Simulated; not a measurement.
# NaCl4, LDA: a self-consistent calculation at fixed positions

Program: an electronic-structure code (development build), plane waves with its own PAW datasets. The system is an isolated atom, molecule or cluster in a periodic box.

## Input

Lengths are in Å, energies in eV and positions fractional. Keys for the starting density, mixing and convergence are left out.

```yaml
crystal:
  lattice:
    - [15.696867, 0.0, 0.0]
    - [0.0, 15.696867, 0.0]
    - [0.0, 0.0, 15.696867]
  atoms:
    - { symbol: Na, position: [0.5, 0.5, 0.5] }
    - { symbol: Cl, position: [0.660790582, 0.5, 0.5] }
    - { symbol: Cl, position: [0.5, 0.660790582, 0.5] }
    - { symbol: Cl, position: [0.339209418, 0.5, 0.5] }
    - { symbol: Cl, position: [0.5, 0.339209418, 0.5] }
kpoints:
  mp_grid: { grid: [1, 1, 1], shift: [0.0, 0.0, 0.0] }
magnetization:
  spin_polarized: false
scf:
  occupations: { method: fermi_dirac }
  lower_state_search: "off"
hamiltonian:
  pseudopotentials: { kind: paw }
  xc: lda
total_charge: 1
basis:
  ecutwfc: 420
```

## Result

- Free energy: -5631.4813 eV per cell, -1126.2963 eV per atom (its zero depends on the PAW datasets)
- Energy extrapolated to zero smearing: -5631.1039 eV per cell
- Valence electrons: 36
- k-points at the start of the run: 1
- Spin: not polarised

Electrons near each atom are the smooth valence density's integral over a sphere (radii in Å: Na 1.40, Cl 1.28). The spheres may overlap, only waves up to 11 Å⁻¹ are summed, and the values aren't ionic charges.

| Atom | Electrons |
|---|---|
| Na 1 | 8.44 |
| Cl 2 | 5.79 |
| Cl 3 | 5.79 |
| Cl 4 | 5.79 |
| Cl 5 | 5.79 |

Long-wave Fourier components of the smooth valence density, as its integral over the cell times exp(-iG·r), in electrons:

| h k l | d, Å | Re | Im |
|---|---|---|---|
| 0 0 1 | 15.697 | -35.2 | 0.00 |
| 0 1 0 | 15.697 | -29.0 | 0.00 |
| 1 0 0 | 15.697 | -29.0 | 0.00 |
| 0 1 1 | 11.099 | 28.3 | 0.00 |
| 0 1 -1 | 11.099 | 28.3 | 0.00 |
| 1 0 1 | 11.099 | 28.3 | 0.00 |
| 1 0 -1 | 11.099 | 28.3 | 0.00 |
| 1 1 0 | 11.099 | 22.3 | 0.00 |
| 1 -1 0 | 11.099 | 22.3 | 0.00 |
| 1 1 1 | 9.063 | -21.8 | 0.00 |
| 1 1 -1 | 9.063 | -21.8 | 0.00 |
| 1 -1 1 | 9.063 | -21.8 | 0.00 |
| 1 -1 -1 | 9.063 | -21.8 | 0.00 |
| 0 0 2 | 7.848 | 32.9 | 0.00 |

This state isn't known to be the ground state.
